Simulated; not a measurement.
# PdNiIr2, a composed functional with spin-orbit coupling: a self-consistent calculation at fixed positions

Program: an electronic-structure code (development build), plane waves with its own PAW datasets. The cell is a known structure type with other elements put in, at an estimated volume. It was generated, and needn't be a real material.

## Input

Lengths are in Å, energies in eV and positions fractional. Keys for the starting density, mixing and convergence are left out.

```yaml
crystal:
  lattice:
    - [1.576543, 2.730651, 0.0]
    - [-1.576543, 2.730651, 0.0]
    - [0.0, -1.820434, 6.605412]
  atoms:
    - { symbol: Pd, position: [0.0, 0.0, 0.0], spin: 1, spin_axis: [0.0, -0.26569, 0.96406] }
    - { symbol: Ni, position: [0.5, 0.5, 0.5], spin: 2, spin_axis: [0.0, -0.26569, 0.96406] }
    - { symbol: Ir, position: [0.11215, 0.11215, 0.33645], spin: 1, spin_axis: [0.0, -0.26569, 0.96406] }
    - { symbol: Ir, position: [0.88785, 0.88785, 0.66355], spin: 1, spin_axis: [0.0, -0.26569, 0.96406] }
kpoints:
  mp_grid: { grid: [4, 4, 2], shift: [0, 0, 0] }
magnetization:
  noncollinear: true
  spin_orbit: true
scf:
  occupations: { method: fermi_dirac, width: 0.0435 }
hamiltonian:
  pseudopotentials: { kind: paw_fr }
  xc: { exchange: pbe, correlation: pbe, exx: { coeff: 0.059 } }
basis:
  ecutwfc: 420
```

## Result

The hybrid ran on the mesh above. Its free energy and density were then corrected to a 7×7×3 mesh, by adding the change that a PBE run showed between the two meshes.

- Free energy: -36728.2656 eV per cell, -9182.0664 eV per atom (its zero depends on the PAW datasets)
- Valence electrons: 70
- k-points at the start of the run: 14
- Spin: spinor wavefunctions
- Total spin moment of the cell: about (0.0, 0.0, 0.7) μB

Electrons near each atom are the smooth valence density's integral over a sphere (radii in Å: Pd 1.40, Ni 1.38, Ir 1.40). The spheres may overlap, only waves up to 11 Å⁻¹ are summed, and the values aren't ionic charges. The spin moments are the program's own, under a smooth weight round each atom that overlaps its neighbours', so an atom can show some of a neighbour's spin and they needn't add up to the total.

| Atom | Electrons | Spin moment (x, y, z), μB |
|---|---|---|
| Pd 1 | 17.70 | 0.00, 0.01, 0.02 |
| Ni 2 | 20.72 | 0.00, -0.01, 0.25 |
| Ir 3 | 16.85 | 0.00, 0.01, 0.19 |
| Ir 4 | 16.85 | 0.00, 0.01, 0.19 |

Long-wave Fourier components of the smooth valence density, as its integral over the cell times exp(-iG·r), in electrons:

| h k l | d, Å | Re | Im |
|---|---|---|---|
| 0 0 1 | 6.605 | -16.1 | 0.00 |
| 0 0 2 | 3.303 | 16.7 | 0.00 |
| 0 1 0 | 2.705 | 11.2 | 0.00 |
| 1 0 0 | 2.705 | 11.2 | 0.00 |
| 1 1 -1 | 2.705 | 11.2 | 0.00 |
| 0 1 -1 | 2.632 | 25.8 | 0.00 |
| 1 0 -1 | 2.632 | 25.8 | 0.00 |
| 1 1 0 | 2.632 | 25.8 | 0.00 |
| 0 1 1 | 2.391 | 6.80 | 0.00 |
| 1 0 1 | 2.391 | 6.80 | 0.00 |
| 1 1 -2 | 2.391 | 6.81 | 0.00 |
| 0 1 -2 | 2.249 | -15.7 | 0.00 |
| 1 0 -2 | 2.249 | -15.7 | 0.00 |
| 1 1 1 | 2.249 | -15.7 | 0.00 |

This state isn't known to be the ground state.
